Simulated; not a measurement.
# Ce2Mg2, r2SCAN: a self-consistent calculation at fixed positions

Program: an electronic-structure code (development build), plane waves with its own PAW datasets. The cell is a crystal's, with a point defect. It was generated, and needn't be a real material.

## Input

Lengths are in Å, energies in eV and positions fractional. Keys for the starting density, mixing and convergence are left out.

```yaml
crystal:
  lattice:
    - [7.587861, -0.068625, 0.008063]
    - [-0.034313, 3.864072, -0.031952]
    - [0.004032, -0.031952, 3.68817]
  atoms:
    - { symbol: Ce, position: [0.005891, 0.999568, 0.977909] }
    - { symbol: Mg, position: [0.510133, 0.019177, 0.998267] }
    - { symbol: Mg, position: [0.255577, 0.50007, 0.524089] }
    - { symbol: Ce, position: [0.756369, 0.542202, 0.494853] }
kpoints:
  mp_grid: { grid: [3, 5, 5], shift: [0.0, 0.5, 0.5] }
magnetization:
  spin_polarized: false
scf:
  occupations: { method: cold, width: 0.1029 }
  lower_state_search: standard
hamiltonian:
  pseudopotentials: { kind: paw }
  xc: r2scan
basis:
  ecutwfc: 500
```

## Result

- Free energy: -17031.3664 eV per cell, -4257.8416 eV per atom (its zero depends on the PAW datasets)
- Energy extrapolated to zero smearing: -17031.3674 eV per cell
- Valence electrons: 44
- k-points at the start of the run: 38
- Spin: not polarised

Electrons near each atom are the smooth valence density's integral over a sphere (radii in Å: Ce 1.40, Mg 1.40). The spheres may overlap, only waves up to 11 Å⁻¹ are summed, and the values aren't ionic charges.

| Atom | Electrons |
|---|---|
| Ce 1 | 9.45 |
| Mg 2 | 8.89 |
| Mg 3 | 8.88 |
| Ce 4 | 9.45 |

Long-wave Fourier components of the smooth valence density, as the integral over the cell of the density times exp(-iG·r), in electrons:

| h k l | d, Å | Re | Im |
|---|---|---|---|
| 1 0 0 | 7.587 | 0.97 | 1.09 |
| 0 1 0 | 3.863 | 0.17 | 0.79 |
| 2 0 0 | 3.793 | -0.04 | -0.36 |
| 0 0 1 | 3.688 | 0.03 | 1.92 |
| 1 -1 0 | 3.468 | -0.43 | 1.44 |
| 1 1 0 | 3.418 | -3.32 | 3.51 |
| 1 0 1 | 3.319 | -0.87 | 3.00 |
| 1 0 -1 | 3.314 | -3.48 | 1.77 |
| 2 -1 0 | 2.731 | 20.9 | -0.11 |
| 0 1 -1 | 2.690 | 20.3 | -1.41 |
| 2 1 0 | 2.683 | 20.2 | -3.59 |
| 2 0 1 | 2.647 | 20.1 | -2.17 |
| 0 1 1 | 2.645 | 20.0 | -2.04 |
| 2 0 -1 | 2.642 | 20.1 | -1.52 |

This state isn't known to be the ground state. Spin polarisation was switched off, and a magnetic state may lie much lower.
